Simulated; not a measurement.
# Ni2SrSb2, LDA with spin-orbit coupling: a self-consistent calculation at fixed positions

Program: an electronic-structure code (development build), plane waves with its own PAW datasets. The cell matches entry 1538260 of the Crystallography Open Database, at 1.014 times its volume per atom.

## Input

Lengths are in Å, energies in eV and positions fractional. Keys for the starting density, mixing and convergence are left out.

```yaml
crystal:
  lattice:
    - [0.0, 4.439903, 0.0]
    - [4.439903, 0.0, 0.0]
    - [2.219951, 2.219951, -5.363543]
  atoms:
    - { symbol: Ni, position: [0.75, 0.25, 0.5], spin: 2, spin_axis: [0.3572, 0.3572, -0.86302] }
    - { symbol: Ni, position: [0.25, 0.75, 0.5], spin: 2, spin_axis: [0.3572, 0.3572, -0.86302] }
    - { symbol: Sr, position: [0.0, 0.0, 0.0] }
    - { symbol: Sb, position: [0.375, 0.375, 0.25] }
    - { symbol: Sb, position: [0.625, 0.625, 0.75] }
kpoints:
  mp_grid: { grid: [5, 5, 4], shift: [0.0, 0.0, 0.0] }
magnetization:
  noncollinear: true
  spin_orbit: true
scf:
  occupations: { method: fermi_dirac }
hamiltonian:
  pseudopotentials: { kind: paw_fr }
  xc: lda
basis:
  ecutwfc: 420
```

## Result

- Free energy: -27670.9397 eV per cell, -5534.1879 eV per atom (its zero depends on the PAW datasets)
- Energy extrapolated to zero smearing: -27670.8885 eV per cell
- Valence electrons: 76
- k-points at the start of the run: 33
- Spin: spinor wavefunctions, with every site's spin moment under 0.01 μB

Electrons near each atom are the smooth valence density's integral over a sphere (radii in Å: Ni 1.38, Sr 1.40, Sb 1.40). The spheres may overlap, only waves up to 11 Å⁻¹ are summed, and the values aren't ionic charges.

| Atom | Electrons |
|---|---|
| Ni 1 | 17.61 |
| Ni 2 | 17.61 |
| Sr 3 | 8.06 |
| Sb 4 | 13.36 |
| Sb 5 | 13.36 |

Long-wave Fourier components of the smooth valence density, as the integral over the cell of the density times exp(-iG·r), in electrons:

| h k l | d, Å | Re | Im |
|---|---|---|---|
| 0 0 1 | 5.364 | -25.3 | 0.00 |
| 0 1 0 | 4.102 | -9.29 | 0.00 |
| 1 0 0 | 4.102 | -9.29 | 0.00 |
| 0 1 1 | 4.102 | -9.29 | 0.00 |
| 1 0 1 | 4.102 | -9.29 | 0.00 |
| 1 -1 0 | 3.139 | -4.64 | 0.00 |
| 1 1 1 | 3.139 | -4.64 | 0.00 |
| 0 1 -1 | 2.785 | 15.9 | 0.00 |
| 1 0 -1 | 2.785 | 15.9 | 0.00 |
| 0 1 2 | 2.785 | 15.9 | 0.00 |
| 1 0 2 | 2.785 | 15.9 | 0.00 |
| 1 1 0 | 2.709 | 29.9 | 0.00 |
| 1 -1 1 | 2.709 | 29.9 | 0.00 |
| 1 -1 -1 | 2.709 | 29.9 | 0.00 |

This state isn't known to be the ground state.
